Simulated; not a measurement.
# Sn3Hg3K6Se12, a composed functional: a self-consistent calculation at fixed positions

Program: an electronic-structure code (development build), plane waves with its own PAW datasets. The cell is a slab in vacuum. It was generated, and needn't be a real material.

## Input

Lengths are in Å, energies in eV and positions fractional. Keys for the starting density, mixing and convergence are left out.

```yaml
crystal:
  lattice:
    - [6.816598, 0.0, 0.0]
    - [2.000078, -6.513981, 0.0]
    - [0.0, 0.0, 24.491066]
  atoms:
    - { symbol: Sn, position: [0.662066, 0.655398, 0.162973] }
    - { symbol: Sn, position: [0.217897, 0.203817, 0.372381] }
    - { symbol: Sn, position: [0.782804, 0.722725, 0.612145] }
    - { symbol: Hg, position: [0.884988, 0.896615, 0.058828] }
    - { symbol: Hg, position: [0.44716, 0.434431, 0.277233] }
    - { symbol: Hg, position: [0.017709, 0.974189, 0.494259] }
    - { symbol: K, position: [0.358932, 0.421465, 0.060033] }
    - { symbol: K, position: [0.934334, 0.903695, 0.272872] }
    - { symbol: K, position: [0.527579, 0.439897, 0.494401] }
    - { symbol: K, position: [0.205066, 0.207554, 0.166094] }
    - { symbol: K, position: [0.731264, 0.662542, 0.393731] }
    - { symbol: K, position: [0.282861, 0.225003, 0.605985] }
    - { symbol: Se, position: [0.833918, 0.49574, 0.076474] }
    - { symbol: Se, position: [0.422449, 0.029592, 0.292122] }
    - { symbol: Se, position: [0.963389, 0.591016, 0.517369] }
    - { symbol: Se, position: [0.292716, 0.606974, 0.179828] }
    - { symbol: Se, position: [0.850162, 0.159846, 0.40296] }
    - { symbol: Se, position: [0.424839, 0.661746, 0.617155] }
    - { symbol: Se, position: [0.667683, 0.037172, 0.153853] }
    - { symbol: Se, position: [0.234441, 0.594941, 0.375001] }
    - { symbol: Se, position: [0.825279, 0.122912, 0.601037] }
    - { symbol: Se, position: [0.268754, 0.940643, 0.039732] }
    - { symbol: Se, position: [0.862384, 0.449249, 0.251786] }
    - { symbol: Se, position: [0.396522, 0.028596, 0.471797] }
kpoints:
  mp_grid: { grid: [3, 3, 1], shift: [0.5, 0.5, 0.0] }
magnetization:
  spin_polarized: false
scf:
  occupations: { method: fermi_dirac }
  lower_state_search: "off"
hamiltonian:
  pseudopotentials: { kind: paw }
  xc: { exchange: rpbe, correlation: lyp }
basis:
  ecutwfc: 420
```

## Result

- Free energy: -134502.8243 eV per cell, -5604.2843 eV per atom (its zero depends on the PAW datasets)
- Energy extrapolated to zero smearing: -134502.6965 eV per cell
- Valence electrons: 348
- k-points at the start of the run: 5
- Spin: not polarised

Electrons near each atom are the smooth valence density's integral over a sphere (radii in Å: Sn 1.40, Hg 1.40, K 1.40, Se 1.40). The spheres may overlap, only waves up to 11 Å⁻¹ are summed, and the values aren't ionic charges.

| Atom | Electrons |
|---|---|
| Sn 1 | 12.22 |
| Sn 2 | 12.16 |
| Sn 3 | 12.09 |
| Hg 4 | 18.44 |
| Hg 5 | 18.47 |
| Hg 6 | 18.49 |
| K 7 | 7.82 |
| K 8 | 7.83 |
| K 9 | 7.84 |
| K 10 | 7.88 |
| K 11 | 7.83 |
| K 12 | 7.80 |
| Se 13 | 14.98 |
| Se 14 | 15.01 |
| Se 15 | 14.95 |
| Se 16 | 15.00 |
| Se 17 | 14.97 |
| Se 18 | 14.88 |
| Se 19 | 14.97 |
| Se 20 | 14.92 |
| Se 21 | 14.83 |
| Se 22 | 14.78 |
| Se 23 | 14.94 |
| Se 24 | 14.93 |

Long-wave Fourier components of the smooth valence density, as its integral over the cell times exp(-iG·r), in electrons:

| h k l | d, Å | Re | Im |
|---|---|---|---|
| 0 0 1 | 24.491 | -68.3 | -132 |
| 0 0 2 | 12.245 | 36.9 | -63.9 |
| 0 0 3 | 8.164 | -4.28 | -3.01 |
| 1 0 0 | 6.516 | 4.48 | 4.55 |
| 0 1 0 | 6.514 | 4.81 | 13.3 |
| 1 0 1 | 6.297 | -17.4 | 19.3 |
| 1 0 -1 | 6.297 | 1.12 | -3.70 |
| 0 1 1 | 6.295 | -16.2 | 27.5 |
| 0 1 -1 | 6.295 | 5.47 | 0.50 |
| 0 0 4 | 6.123 | -16.9 | -38.7 |
| 1 0 2 | 5.753 | 78.7 | 6.11 |
| 1 0 -2 | 5.753 | 6.08 | 0.37 |
| 0 1 2 | 5.751 | 72.9 | 19.9 |
| 0 1 -2 | 5.751 | 6.20 | 9.67 |

This state isn't known to be the ground state.
